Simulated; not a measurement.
# Zr4TlSb7, a composed functional: a self-consistent calculation at fixed positions

Program: an electronic-structure code (development build), plane waves with its own PAW datasets. The cell is a crystal's, with a point defect. It was generated, and needn't be a real material.

## Input

Lengths are in Å, energies in eV and positions fractional. Keys for the starting density, mixing and convergence are left out.

```yaml
crystal:
  lattice:
    - [7.165242, -0.070696, 0.026592]
    - [-0.093835, 9.742868, 0.209151]
    - [0.014424, 0.085472, 3.963507]
  atoms:
    - { symbol: Zr, position: [0.221326, 0.836698, 0.220883] }
    - { symbol: Zr, position: [0.770725, 0.165226, 0.744924] }
    - { symbol: Zr, position: [0.732304, 0.661279, 0.213374] }
    - { symbol: Zr, position: [0.262232, 0.359057, 0.751436] }
    - { symbol: Tl, position: [0.097466, 0.144147, 0.257361] }
    - { symbol: Sb, position: [0.904155, 0.84673, 0.752617] }
    - { symbol: Sb, position: [0.588514, 0.354276, 0.280883] }
    - { symbol: Sb, position: [0.399225, 0.66162, 0.751737] }
    - { symbol: Sb, position: [0.134056, 0.546853, 0.217357] }
    - { symbol: Sb, position: [0.882334, 0.46865, 0.747944] }
    - { symbol: Sb, position: [0.626384, 0.953817, 0.207776] }
    - { symbol: Sb, position: [0.354091, 0.060139, 0.757209] }
kpoints:
  mp_grid: { grid: [3, 2, 5], shift: [0.5, 0.5, 0.0] }
magnetization:
  spin_polarized: false
scf:
  occupations: { method: methfessel_paxton, width: 0.0114 }
  lower_state_search: "off"
hamiltonian:
  pseudopotentials: { kind: paw }
  xc:
    exchange: { pbe: { weight: 1.0, kappa: 1.146, mu: 0.2726 } }
    correlation: { pbe: { weight: 1.0, beta: 0.0881 } }
basis:
  ecutwfc: 420
```

## Result

- Free energy: -74106.8222 eV per cell, -6175.5685 eV per atom (its zero depends on the PAW datasets)
- Energy extrapolated to zero smearing: -74106.8223 eV per cell
- Valence electrons: 166
- k-points at the start of the run: 15
- Spin: not polarised

Electrons near each atom are the smooth valence density's integral over a sphere (radii in Å: Zr 1.40, Tl 1.40, Sb 1.40). The spheres may overlap, only waves up to 11 Å⁻¹ are summed, and the values aren't ionic charges.

| Atom | Electrons |
|---|---|
| Zr 1 | 10.09 |
| Zr 2 | 10.00 |
| Zr 3 | 10.09 |
| Zr 4 | 10.10 |
| Tl 5 | 11.50 |
| Sb 6 | 13.26 |
| Sb 7 | 13.21 |
| Sb 8 | 13.27 |
| Sb 9 | 13.42 |
| Sb 10 | 13.35 |
| Sb 11 | 13.26 |
| Sb 12 | 13.27 |

Long-wave Fourier components of the smooth valence density, as its integral over the cell times exp(-iG·r), in electrons:

| h k l | d, Å | Re | Im |
|---|---|---|---|
| 0 1 0 | 9.735 | -2.70 | 3.75 |
| 1 0 0 | 7.164 | 0.74 | -1.86 |
| 1 -1 0 | 5.825 | -6.81 | -1.40 |
| 1 1 0 | 5.716 | -7.12 | 3.62 |
| 0 2 0 | 4.867 | 10.5 | -0.49 |
| 1 -2 0 | 4.064 | 14.3 | -1.60 |
| 1 2 0 | 3.990 | -8.26 | -1.16 |
| 0 0 1 | 3.961 | 6.21 | 3.04 |
| 0 1 1 | 3.725 | 5.65 | 6.29 |
| 0 1 -1 | 3.615 | -1.77 | 5.83 |
| 2 0 0 | 3.582 | -16.6 | 0.87 |
| 1 0 1 | 3.478 | 2.22 | 2.53 |
| 1 0 -1 | 3.455 | -1.11 | -4.13 |
| 2 -1 0 | 3.383 | 9.94 | 0.04 |

This state isn't known to be the ground state.
